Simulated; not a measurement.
# GdPd3B, PBE: a self-consistent calculation at fixed positions

Program: an electronic-structure code (development build), plane waves with its own PAW datasets. The cell matches entry 1511166 of the Crystallography Open Database, at 0.987 times its volume per atom.

## Input

Lengths are in Å, energies in eV and positions fractional. Keys for the starting density, mixing and convergence are left out.

```yaml
crystal:
  lattice:
    - [4.127757, 0.0, 0.0]
    - [0.0, 4.127757, 0.0]
    - [0.0, 0.0, 4.127757]
  atoms:
    - { symbol: Gd, position: [0.0, 0.0, 0.0] }
    - { symbol: Pd, position: [0.0, 0.5, 0.5] }
    - { symbol: Pd, position: [0.5, 0.0, 0.5] }
    - { symbol: Pd, position: [0.5, 0.5, 0.0] }
    - { symbol: B, position: [0.5, 0.5, 0.5] }
kpoints:
  mp_grid: { grid: [4, 4, 4], shift: [0.0, 0.0, 0.0] }
magnetization:
  spin_polarized: false
scf:
  occupations: { method: fermi_dirac }
  lower_state_search: "off"
hamiltonian:
  pseudopotentials: { kind: paw }
  xc: pbe
basis:
  ecutwfc: 420
```

## Result

- Free energy: -30401.6862 eV per cell, -6080.3372 eV per atom (its zero depends on the PAW datasets)
- Energy extrapolated to zero smearing: -30401.2235 eV per cell
- Valence electrons: 75
- k-points at the start of the run: 10
- Spin: not polarised

Electrons near each atom are the smooth valence density's integral over a sphere (radii in Å: Gd 1.40, Pd 1.40, B 1.15). The spheres may overlap, only waves up to 11 Å⁻¹ are summed, and the values aren't ionic charges.

| Atom | Electrons |
|---|---|
| Gd 1 | 16.04 |
| Pd 2 | 17.70 |
| Pd 3 | 17.70 |
| Pd 4 | 17.70 |
| B 5 | 3.50 |

Long-wave Fourier components of the smooth valence density, as its integral over the cell times exp(-iG·r), in electrons:

| h k l | d, Å | Re | Im |
|---|---|---|---|
| 0 0 1 | 4.128 | -2.96 | 0.00 |
| 0 1 0 | 4.128 | -2.96 | 0.00 |
| 1 0 0 | 4.128 | -2.96 | 0.00 |
| 0 1 1 | 2.919 | 0.20 | 0.00 |
| 0 1 -1 | 2.919 | 0.20 | 0.00 |
| 1 0 1 | 2.919 | 0.20 | 0.00 |
| 1 0 -1 | 2.919 | 0.20 | 0.00 |
| 1 1 0 | 2.919 | 0.20 | 0.00 |
| 1 -1 0 | 2.919 | 0.20 | 0.00 |
| 1 1 1 | 2.383 | 35.4 | 0.00 |
| 1 1 -1 | 2.383 | 35.4 | 0.00 |
| 1 -1 1 | 2.383 | 35.4 | 0.00 |
| 1 -1 -1 | 2.383 | 35.4 | 0.00 |
| 0 0 2 | 2.064 | 30.6 | 0.00 |

This state isn't known to be the ground state.
